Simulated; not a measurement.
# Yb4Ni4Sn4, r2SCAN: a self-consistent calculation at fixed positions

Program: an electronic-structure code (development build), plane waves with its own PAW datasets. The cell is strained, with displaced atoms. It was generated, and needn't be a real material.

## Input

Lengths are in Å, energies in eV and positions fractional. Keys for the starting density, mixing and convergence are left out.

```yaml
crystal:
  lattice:
    - [7.051915, 0.039683, 0.030941]
    - [0.02512, 4.444104, -0.017488]
    - [0.033843, -0.030218, 7.599226]
  atoms:
    - { symbol: Yb, position: [0.990198, 0.252535, 0.680938] }
    - { symbol: Yb, position: [0.511944, 0.733542, 0.211652] }
    - { symbol: Yb, position: [0.490361, 0.26487, 0.785474] }
    - { symbol: Yb, position: [0.989947, 0.721383, 0.29554] }
    - { symbol: Ni, position: [0.203985, 0.287251, 0.076699] }
    - { symbol: Ni, position: [0.297859, 0.751799, 0.578343] }
    - { symbol: Ni, position: [0.697934, 0.223375, 0.425387] }
    - { symbol: Ni, position: [0.798958, 0.729909, 0.913216] }
    - { symbol: Sn, position: [0.301894, 0.256571, 0.395882] }
    - { symbol: Sn, position: [0.207187, 0.746404, 0.907] }
    - { symbol: Sn, position: [0.801074, 0.238769, 0.085039] }
    - { symbol: Sn, position: [0.694125, 0.762782, 0.579018] }
kpoints:
  mp_grid: { grid: [3, 4, 3], shift: [0.5, 0.5, 0.0] }
magnetization:
  spin_polarized: false
scf:
  occupations: { method: fermi_dirac }
  lower_state_search: standard
hamiltonian:
  pseudopotentials: { kind: paw }
  xc: r2scan
basis:
  ecutwfc: 500
```

## Result

- Free energy: -102765.7529 eV per cell, -8563.8127 eV per atom (its zero depends on the PAW datasets)
- Energy extrapolated to zero smearing: -102765.4529 eV per cell
- Valence electrons: 224
- k-points at the start of the run: 18
- Spin: not polarised

Electrons near each atom are the smooth valence density's integral over a sphere (radii in Å: Yb 1.40, Ni 1.38, Sn 1.40). The spheres may overlap, only waves up to 11 Å⁻¹ are summed, and the values aren't ionic charges.

| Atom | Electrons |
|---|---|
| Yb 1 | 22.06 |
| Yb 2 | 22.10 |
| Yb 3 | 22.07 |
| Yb 4 | 22.10 |
| Ni 5 | 17.72 |
| Ni 6 | 17.68 |
| Ni 7 | 17.81 |
| Ni 8 | 17.63 |
| Sn 9 | 12.53 |
| Sn 10 | 12.48 |
| Sn 11 | 12.47 |
| Sn 12 | 12.58 |

Long-wave Fourier components of the smooth valence density, as its integral over the cell times exp(-iG·r), in electrons:

| h k l | d, Å | Re | Im |
|---|---|---|---|
| 0 0 1 | 7.599 | -5.71 | -0.91 |
| 1 0 0 | 7.051 | -1.53 | 2.55 |
| 1 0 1 | 5.192 | 7.07 | -2.62 |
| 1 0 -1 | 5.146 | 3.56 | -1.63 |
| 0 1 0 | 4.444 | -9.65 | 0.19 |
| 0 1 -1 | 3.849 | -27.9 | -1.15 |
| 0 1 1 | 3.823 | 14.0 | 4.52 |
| 0 0 2 | 3.799 | -11.6 | -2.46 |
| 1 1 0 | 3.779 | -4.44 | 5.19 |
| 1 -1 0 | 3.740 | -0.29 | 5.77 |
| 2 0 0 | 3.526 | -7.11 | 4.23 |
| 1 1 -1 | 3.386 | -20.4 | -4.88 |
| 1 1 1 | 3.381 | -16.0 | 7.60 |
| 1 -1 1 | 3.371 | 25.4 | -3.43 |

This state isn't known to be the ground state.
